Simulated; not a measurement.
# Te4Sc3, a composed functional: a self-consistent calculation at fixed positions

Program: an electronic-structure code (development build), plane waves with its own PAW datasets. The cell is a crystal's, with a point defect. It was generated, and needn't be a real material.

## Input

Lengths are in Å, energies in eV and positions fractional. Keys for the starting density, mixing and convergence are left out.

```yaml
crystal:
  lattice:
    - [3.556734, 0.005438, -3.579009]
    - [0.022742, 7.157222, 0.011866]
    - [3.531722, 0.017304, 3.553997]
  atoms:
    - { symbol: Te, position: [0.046954, 0.261282, 0.505706] }
    - { symbol: Te, position: [0.979627, 0.720972, 0.485303] }
    - { symbol: Te, position: [0.504912, 0.250153, 0.990072] }
    - { symbol: Te, position: [0.500814, 0.772877, 0.018609] }
    - { symbol: Sc, position: [0.033649, 0.009023, 0.993175] }
    - { symbol: Sc, position: [0.980961, 0.523883, 0.04432] }
    - { symbol: Sc, position: [0.523617, 0.995508, 0.455645] }
kpoints:
  mp_grid: { grid: [4, 3, 4], shift: [0.0, 0.5, 0.0] }
magnetization:
  spin_polarized: false
scf:
  occupations: { method: fermi_dirac }
  lower_state_search: "off"
hamiltonian:
  pseudopotentials: { kind: paw }
  xc:
    exchange: { pbe: { weight: 1.0, kappa: 1.216, mu: 0.2676 } }
    correlation: lyp
basis:
  ecutwfc: 420
```

## Result

- Free energy: -34571.8585 eV per cell, -4938.8369 eV per atom (its zero depends on the PAW datasets)
- Energy extrapolated to zero smearing: -34571.7819 eV per cell
- Valence electrons: 97
- k-points at the start of the run: 26
- Spin: not polarised

Electrons near each atom are the smooth valence density's integral over a sphere (radii in Å: Te 1.40, Sc 1.40). The spheres may overlap, only waves up to 11 Å⁻¹ are summed, and the values aren't ionic charges.

| Atom | Electrons |
|---|---|
| Te 1 | 14.26 |
| Te 2 | 14.33 |
| Te 3 | 14.28 |
| Te 4 | 14.34 |
| Sc 5 | 9.51 |
| Sc 6 | 9.54 |
| Sc 7 | 9.55 |

Long-wave Fourier components of the smooth valence density, as its integral over the cell times exp(-iG·r), in electrons:

| h k l | d, Å | Re | Im |
|---|---|---|---|
| 0 1 0 | 7.157 | 8.25 | 0.80 |
| 1 0 0 | 5.046 | 7.78 | -1.15 |
| 0 0 1 | 5.010 | 8.55 | -5.90 |
| 1 1 0 | 4.128 | -17.3 | -0.55 |
| 1 -1 0 | 4.120 | -7.55 | -2.35 |
| 0 1 1 | 4.118 | 1.51 | 0.76 |
| 0 1 -1 | 4.091 | -6.49 | 0.24 |
| 0 2 0 | 3.579 | -20.9 | -1.85 |
| 1 0 -1 | 3.566 | -22.7 | 0.19 |
| 1 0 1 | 3.544 | -21.0 | 0.67 |
| 1 -1 -1 | 3.196 | 2.92 | -7.99 |
| 1 1 -1 | 3.188 | 12.0 | -6.72 |
| 1 1 1 | 3.184 | 11.6 | 1.97 |
| 1 -1 1 | 3.168 | 3.62 | 0.35 |

This state isn't known to be the ground state.
